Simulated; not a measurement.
# Te2Sn2, r2SCAN: a self-consistent calculation at fixed positions

Program: an electronic-structure code (development build), plane waves with its own PAW datasets. The cell is strained, with displaced atoms. It was generated, and needn't be a real material.

## Input

Lengths are in Å, energies in eV and positions fractional. Keys for the starting density, mixing and convergence are left out.

```yaml
crystal:
  lattice:
    - [-6.434203, 3.048028, 3.223523]
    - [3.173549, -0.008497, 3.144914]
    - [3.19446, 3.032153, -0.029408]
  atoms:
    - { symbol: Te, position: [0.272937, 0.775257, 0.719317] }
    - { symbol: Te, position: [0.742533, 0.255128, 0.15299] }
    - { symbol: Sn, position: [0.996942, 0.925526, 0.984253] }
    - { symbol: Sn, position: [0.468658, 0.542186, 0.479129] }
kpoints:
  mp_grid: { grid: [3, 5, 5], shift: [0.5, 0.5, 0.0] }
magnetization:
  spin_polarized: false
scf:
  occupations: { method: fermi_dirac }
  lower_state_search: "off"
hamiltonian:
  pseudopotentials: { kind: paw }
  xc: r2scan
basis:
  ecutwfc: 500
```

## Result

- Free energy: -26067.4101 eV per cell, -6516.8525 eV per atom (its zero depends on the PAW datasets)
- Energy extrapolated to zero smearing: -26067.4061 eV per cell
- Valence electrons: 60
- k-points at the start of the run: 38
- Spin: not polarised

Electrons near each atom are the smooth valence density's integral over a sphere (radii in Å: Te 1.40, Sn 1.40). The spheres may overlap, only waves up to 11 Å⁻¹ are summed, and the values aren't ionic charges.

| Atom | Electrons |
|---|---|
| Te 1 | 14.19 |
| Te 2 | 14.12 |
| Sn 3 | 12.06 |
| Sn 4 | 12.19 |

Long-wave Fourier components of the smooth valence density, as its integral over the cell times exp(-iG·r), in electrons:

| h k l | d, Å | Re | Im |
|---|---|---|---|
| 1 0 0 | 7.284 | -2.50 | -2.02 |
| 1 -1 -1 | 3.815 | -4.57 | -6.74 |
| 0 1 0 | 3.799 | 0.70 | 6.67 |
| 0 0 1 | 3.698 | 4.21 | 1.48 |
| 2 0 0 | 3.642 | -3.30 | 6.02 |
| 1 0 -1 | 3.636 | -0.81 | 9.23 |
| 1 -1 0 | 3.606 | -4.91 | -0.88 |
| 0 1 1 | 3.593 | -2.79 | -2.52 |
| 2 -1 -1 | 3.200 | 33.0 | -7.81 |
| 1 1 0 | 3.172 | 35.3 | 0.54 |
| 1 0 1 | 3.038 | 32.9 | 9.90 |
| 2 0 -1 | 2.938 | -0.04 | -2.41 |
| 2 -1 0 | 2.861 | 3.20 | -8.01 |
| 1 1 1 | 2.841 | 4.89 | 5.42 |

This state isn't known to be the ground state.
